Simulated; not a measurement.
# SbNa2F12P, PBE: a self-consistent calculation at fixed positions

Program: an electronic-structure code (development build), plane waves with its own PAW datasets. The cell is a stack of two films. It was generated, and needn't be a real material.

## Input

Lengths are in Å, energies in eV and positions fractional. Keys for the starting density, mixing and convergence are left out.

```yaml
crystal:
  lattice:
    - [5.630819, 0.001081, 0.010588]
    - [2.814474, -4.856348, 0.029551]
    - [0.018941, -0.050107, 9.826245]
  atoms:
    - { symbol: Sb, position: [0.443887, 0.083053, 0.325889] }
    - { symbol: Na, position: [0.78107, 0.377377, 0.059785] }
    - { symbol: F, position: [0.576592, 0.222774, 0.21438] }
    - { symbol: F, position: [0.734891, 0.919292, 0.432657] }
    - { symbol: F, position: [0.289367, 0.889269, 0.458486] }
    - { symbol: F, position: [0.147291, 0.201723, 0.215478] }
    - { symbol: F, position: [0.332014, 0.334651, 0.432748] }
    - { symbol: F, position: [0.603792, 0.773396, 0.196779] }
    - { symbol: Na, position: [0.708177, 0.987332, 0.884948] }
    - { symbol: F, position: [0.175557, 0.484969, 0.583292] }
    - { symbol: F, position: [0.321583, 0.213137, 0.764852] }
    - { symbol: F, position: [0.857653, 0.228189, 0.764082] }
    - { symbol: F, position: [0.770312, 0.493398, 0.585418] }
    - { symbol: F, position: [0.871892, 0.63518, 0.776866] }
    - { symbol: F, position: [0.208265, 0.067692, 0.586485] }
    - { symbol: P, position: [0.983258, 0.388162, 0.665956] }
kpoints:
  mp_grid: { grid: [4, 4, 2], shift: [0.0, 0.0, 0.0] }
magnetization:
  spin_polarized: false
scf:
  occupations: { method: fermi_dirac }
  lower_state_search: "off"
hamiltonian:
  pseudopotentials: { kind: paw }
  xc: pbe
basis:
  ecutwfc: 420
```

## Result

- Free energy: -19905.7961 eV per cell, -1244.1123 eV per atom (its zero depends on the PAW datasets)
- Energy extrapolated to zero smearing: -19905.7751 eV per cell
- Valence electrons: 122
- k-points at the start of the run: 20
- Spin: not polarised

Electrons near each atom are the smooth valence density's integral over a sphere (radii in Å: Sb 1.40, Na 1.40, F 0.96, P 1.39). The spheres may overlap, only waves up to 11 Å⁻¹ are summed, and the values aren't ionic charges.

| Atom | Electrons |
|---|---|
| Sb 1 | 15.96 |
| Na 2 | 8.18 |
| F 3 | 6.90 |
| F 4 | 6.83 |
| F 5 | 6.76 |
| F 6 | 6.81 |
| F 7 | 7.04 |
| F 8 | 6.73 |
| Na 9 | 8.40 |
| F 10 | 6.87 |
| F 11 | 6.72 |
| F 12 | 6.79 |
| F 13 | 7.08 |
| F 14 | 6.84 |
| F 15 | 6.85 |
| P 16 | 11.02 |

Long-wave Fourier components of the smooth valence density, as its integral over the cell times exp(-iG·r), in electrons:

| h k l | d, Å | Re | Im |
|---|---|---|---|
| 0 0 1 | 9.826 | -23.8 | -2.42 |
| 0 0 2 | 4.913 | -14.1 | 0.16 |
| 1 0 0 | 4.872 | -9.71 | 5.63 |
| 1 1 0 | 4.871 | -34.5 | -6.73 |
| 0 1 0 | 4.857 | 12.4 | -28.0 |
| 1 1 1 | 4.378 | 13.4 | 3.32 |
| 0 1 1 | 4.371 | -5.22 | -15.2 |
| 1 0 -1 | 4.368 | 8.43 | -0.92 |
| 1 0 1 | 4.362 | -3.82 | 51.1 |
| 1 1 -1 | 4.349 | 11.2 | -3.49 |
| 0 1 -1 | 4.337 | -1.19 | 13.3 |
| 1 1 2 | 3.473 | -10.3 | -10.4 |
| 0 1 2 | 3.471 | -11.2 | 38.2 |
| 1 0 -2 | 3.463 | 5.26 | 10.7 |

This state isn't known to be the ground state.
